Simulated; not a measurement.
# HgSnCu2S4, r2SCAN: a self-consistent calculation at fixed positions

Program: an electronic-structure code (development build), plane waves with its own PAW datasets. The cell is strained, with displaced atoms. It was generated, and needn't be a real material.

## Input

Lengths are in Å, energies in eV and positions fractional. Keys for the starting density, mixing and convergence are left out.

```yaml
crystal:
  lattice:
    - [-0.00048, 5.375056, -0.015625]
    - [5.368656, -0.00048, 0.006618]
    - [2.677647, 2.702493, -5.246603]
  atoms:
    - { symbol: Hg, position: [0.979172, 0.005925, 0.975503] }
    - { symbol: Sn, position: [0.441172, 0.483521, 0.026705] }
    - { symbol: Cu, position: [0.228839, 0.734701, 0.529884] }
    - { symbol: Cu, position: [0.769588, 0.279428, 0.475385] }
    - { symbol: S, position: [0.613957, 0.595224, 0.259988] }
    - { symbol: S, position: [0.371081, 0.862965, 0.727041] }
    - { symbol: S, position: [0.13956, 0.14545, 0.263073] }
    - { symbol: S, position: [0.919267, 0.395258, 0.689095] }
kpoints:
  mp_grid: { grid: [4, 4, 4], shift: [0.5, 0.5, 0.5] }
magnetization:
  spin_polarized: true
scf:
  occupations: { method: fermi_dirac }
hamiltonian:
  pseudopotentials: { kind: paw }
  xc: r2scan
basis:
  ecutwfc: 500
```

## Result

- Free energy: -36751.7362 eV per cell, -4593.9670 eV per atom (its zero depends on the PAW datasets)
- Energy extrapolated to zero smearing: -36751.7359 eV per cell
- Valence electrons: 96
- k-points at the start of the run: 32
- Spin: collinear, with every site's spin moment under 0.01 μB

Electrons near each atom are the smooth valence density's integral over a sphere (radii in Å: Hg 1.40, Sn 1.40, Cu 1.40, S 1.32). The spheres may overlap, only waves up to 11 Å⁻¹ are summed, and the values aren't ionic charges.

| Atom | Electrons |
|---|---|
| Hg 1 | 18.86 |
| Sn 2 | 12.86 |
| Cu 3 | 19.22 |
| Cu 4 | 19.07 |
| S 5 | 5.66 |
| S 6 | 5.73 |
| S 7 | 5.95 |
| S 8 | 5.79 |

Long-wave Fourier components of the smooth valence density, as its integral over the cell times exp(-iG·r), in electrons:

| h k l | d, Å | Re | Im |
|---|---|---|---|
| 0 0 1 | 5.242 | -9.26 | 0.96 |
| 1 0 1 | 4.794 | 6.17 | 3.24 |
| 0 1 0 | 4.783 | -0.80 | -1.90 |
| 0 1 1 | 4.774 | 3.44 | 3.83 |
| 1 0 0 | 4.772 | 10.7 | -3.26 |
| 1 -1 0 | 3.799 | -8.17 | 3.84 |
| 1 1 1 | 3.798 | -8.28 | 9.44 |
| 1 -1 1 | 3.085 | 49.7 | -5.20 |
| 1 1 2 | 3.079 | 47.9 | 14.4 |
| 1 1 0 | 3.072 | 47.6 | -6.82 |
| 1 -1 -1 | 3.067 | 51.0 | 16.1 |
| 1 0 2 | 2.938 | -2.14 | 5.29 |
| 0 1 -1 | 2.932 | 15.0 | -4.65 |
| 0 1 2 | 2.925 | 9.86 | 5.42 |

This state isn't known to be the ground state.
